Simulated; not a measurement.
# La2Co2O6, r2SCAN +U: a self-consistent calculation at fixed positions

Program: an electronic-structure code (development build), plane waves with its own PAW datasets. The cell is strained, with displaced atoms. It was generated, and needn't be a real material.

## Input

Lengths are in Å, energies in eV and positions fractional. Keys for the starting density, mixing and convergence are left out.

```yaml
crystal:
  lattice:
    - [3.832455, -0.005455, -3.833315]
    - [-0.003754, 3.816809, 0.001701]
    - [3.800082, -0.002053, 3.800942]
  atoms:
    - { symbol: La, position: [0.986797, 0.998213, 0.998533] }
    - { symbol: La, position: [0.49251, 0.007962, 0.489578] }
    - { symbol: Co, position: [0.988795, 0.522425, 0.494271], spin: 3.0 }
    - { symbol: Co, position: [0.486581, 0.48364, 0.997841], spin: -3.0 }
    - { symbol: O, position: [0.243665, 0.503831, 0.252027] }
    - { symbol: O, position: [0.745147, 0.514679, 0.738036] }
    - { symbol: O, position: [0.238156, 0.486841, 0.751733] }
    - { symbol: O, position: [0.751886, 0.51105, 0.271868] }
    - { symbol: O, position: [0.99065, 0.998577, 0.511647] }
    - { symbol: O, position: [0.506649, 0.00993, 0.991738] }
kpoints:
  mp_grid: { grid: [4, 5, 4], shift: [0.0, 0.0, 0.5] }
magnetization:
  spin_polarized: true
scf:
  occupations: { method: fermi_dirac }
hamiltonian:
  pseudopotentials: { kind: paw }
  xc: r2scan
  hubbard: { projectors: atomic, sites: [{ species: Co, l: d, u_eff: 5.78 }] }
basis:
  ecutwfc: 500
```

## Result

- Free energy: -26208.0873 eV per cell, -2620.8087 eV per atom (its zero depends on the PAW datasets)
- Energy extrapolated to zero smearing: -26208.0702 eV per cell
- Valence electrons: 92
- k-points at the start of the run: 40
- Spin: collinear
- Total spin moment of the cell: about -4.0 μB

Electrons near each atom are the smooth valence density's integral over a sphere (radii in Å: La 1.40, Co 1.39, O 0.95). The spheres may overlap, only waves up to 11 Å⁻¹ are summed, and the values aren't ionic charges. The spin moments are the program's own, from other spheres that don't overlap.

| Atom | Electrons | Spin moment, μB |
|---|---|---|
| La 1 | 8.12 | -0.01 |
| La 2 | 8.12 | -0.01 |
| Co 3 | 18.25 | -1.85 |
| Co 4 | 17.63 | -2.20 |
| O 5 | 5.77 | 0.07 |
| O 6 | 5.76 | 0.11 |
| O 7 | 5.76 | 0.09 |
| O 8 | 5.81 | 0.07 |
| O 9 | 5.77 | 0.12 |
| O 10 | 5.79 | 0.07 |

Long-wave Fourier components of the smooth valence density, as the integral over the cell of the density times exp(-iG·r), in electrons:

| h k l | d, Å | Re | Im |
|---|---|---|---|
| 1 0 0 | 5.420 | 0.49 | 0.64 |
| 0 0 1 | 5.375 | -1.15 | -0.01 |
| 1 0 -1 | 3.817 | -26.3 | -2.36 |
| 0 1 0 | 3.817 | -26.2 | 0.55 |
| 1 0 1 | 3.816 | -26.4 | -2.73 |
| 1 -1 0 | 3.124 | 0.84 | -2.81 |
| 1 1 0 | 3.118 | -1.61 | 4.44 |
| 0 1 -1 | 3.113 | 0.44 | -3.84 |
| 0 1 1 | 3.111 | 1.38 | -2.60 |
| 2 0 0 | 2.710 | 21.4 | 3.50 |
| 1 -1 1 | 2.701 | 21.1 | 4.88 |
| 1 -1 -1 | 2.700 | 21.4 | 1.90 |
| 1 1 -1 | 2.698 | 21.4 | 2.30 |
| 1 1 1 | 2.696 | 21.4 | 3.11 |

This state isn't known to be the ground state.
